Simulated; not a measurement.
# H8N4Li4, a composed functional: a self-consistent calculation at fixed positions

Program: an electronic-structure code (development build), plane waves with its own PAW datasets. The cell is a slab in vacuum. It was generated, and needn't be a real material.

## Input

Lengths are in Å, energies in eV and positions fractional. Keys for the starting density, mixing and convergence are left out.

```yaml
crystal:
  lattice:
    - [5.052734, 0.0, 0.0]
    - [-0.054729, -5.033046, 0.0]
    - [0.0, 0.0, 21.06825754]
  atoms:
    - { symbol: H, position: [0.822898, 0.810886, 0.59234377] }
    - { symbol: H, position: [0.302924, 0.567566, 0.4664448] }
    - { symbol: H, position: [0.052684, 0.097962, 0.58860926] }
    - { symbol: H, position: [0.582057, 0.335987, 0.46536744] }
    - { symbol: "N", position: [0.668898, 0.710377, 0.59394844] }
    - { symbol: "N", position: [0.182437, 0.72014, 0.46077374] }
    - { symbol: "N", position: [0.197353, 0.220671, 0.59654946] }
    - { symbol: "N", position: [0.699445, 0.172617, 0.46253973] }
    - { symbol: Li, position: [0.939646, 0.93719, 0.40535796] }
    - { symbol: Li, position: [0.43698, 0.961805, 0.52772282] }
    - { symbol: Li, position: [0.943392, 0.445015, 0.40345055] }
    - { symbol: Li, position: [0.445092, 0.954581, 0.40493511] }
    - { symbol: H, position: [0.684698, 0.566922, 0.5615836] }
    - { symbol: H, position: [0.05514, 0.718067, 0.49510782] }
    - { symbol: H, position: [0.205958, 0.342015, 0.56053324] }
    - { symbol: H, position: [0.83455, 0.181752, 0.50009097] }
kpoints:
  mp_grid: { grid: [4, 4, 1], shift: [0.0, 0.5, 0.0] }
magnetization:
  spin_polarized: false
scf:
  occupations: { method: fermi_dirac }
  lower_state_search: "off"
hamiltonian:
  pseudopotentials: { kind: paw }
  xc: { exchange: r2scan, correlation: pbesol }
efield:
  axis: 3
  dipole_correction: true
  amplitude: -0.006
basis:
  ecutwfc: 500
```

## Result

- Free energy: -2494.7466 eV per cell, -155.9217 eV per atom (its zero depends on the PAW datasets)
- Energy extrapolated to zero smearing: -2494.6479 eV per cell
- Valence electrons: 40
- k-points at the start of the run: 8
- Spin: not polarised

Electrons near each atom are the smooth valence density's integral over a sphere (radii in Å: H 0.66, N 1.02, Li 1.40). The spheres may overlap, only waves up to 11 Å⁻¹ are summed, and the values aren't ionic charges.

| Atom | Electrons |
|---|---|
| H 1 | 1.17 |
| H 2 | 1.02 |
| H 3 | 1.08 |
| H 4 | 0.97 |
| N 5 | 5.20 |
| N 6 | 5.39 |
| N 7 | 5.16 |
| N 8 | 5.28 |
| Li 9 | 2.92 |
| Li 10 | 2.82 |
| Li 11 | 2.65 |
| Li 12 | 2.78 |
| H 13 | 1.02 |
| H 14 | 1.06 |
| H 15 | 1.07 |
| H 16 | 0.91 |

Long-wave Fourier components of the smooth valence density, as its integral over the cell times exp(-iG·r), in electrons:

| h k l | d, Å | Re | Im |
|---|---|---|---|
| 0 0 1 | 21.068 | -35.3 | 0.29 |
| 0 0 2 | 10.534 | 23.4 | -0.15 |
| 0 0 3 | 7.023 | -8.93 | -0.95 |
| 0 0 4 | 5.267 | -3.20 | 3.20 |
| 1 0 0 | 5.052 | 0.73 | 0.23 |
| 0 1 0 | 5.033 | 4.33 | 1.39 |
| 1 0 1 | 4.913 | 0.25 | -1.65 |
| 1 0 -1 | 4.913 | -1.02 | 1.36 |
| 0 1 1 | 4.895 | -3.39 | -2.26 |
| 0 1 -1 | 4.895 | -4.39 | -0.26 |
| 1 0 2 | 4.556 | -1.48 | 2.42 |
| 1 0 -2 | 4.556 | 0.48 | -2.61 |
| 0 1 2 | 4.541 | 1.97 | 2.49 |
| 0 1 -2 | 4.541 | 3.53 | -0.67 |

This state isn't known to be the ground state.
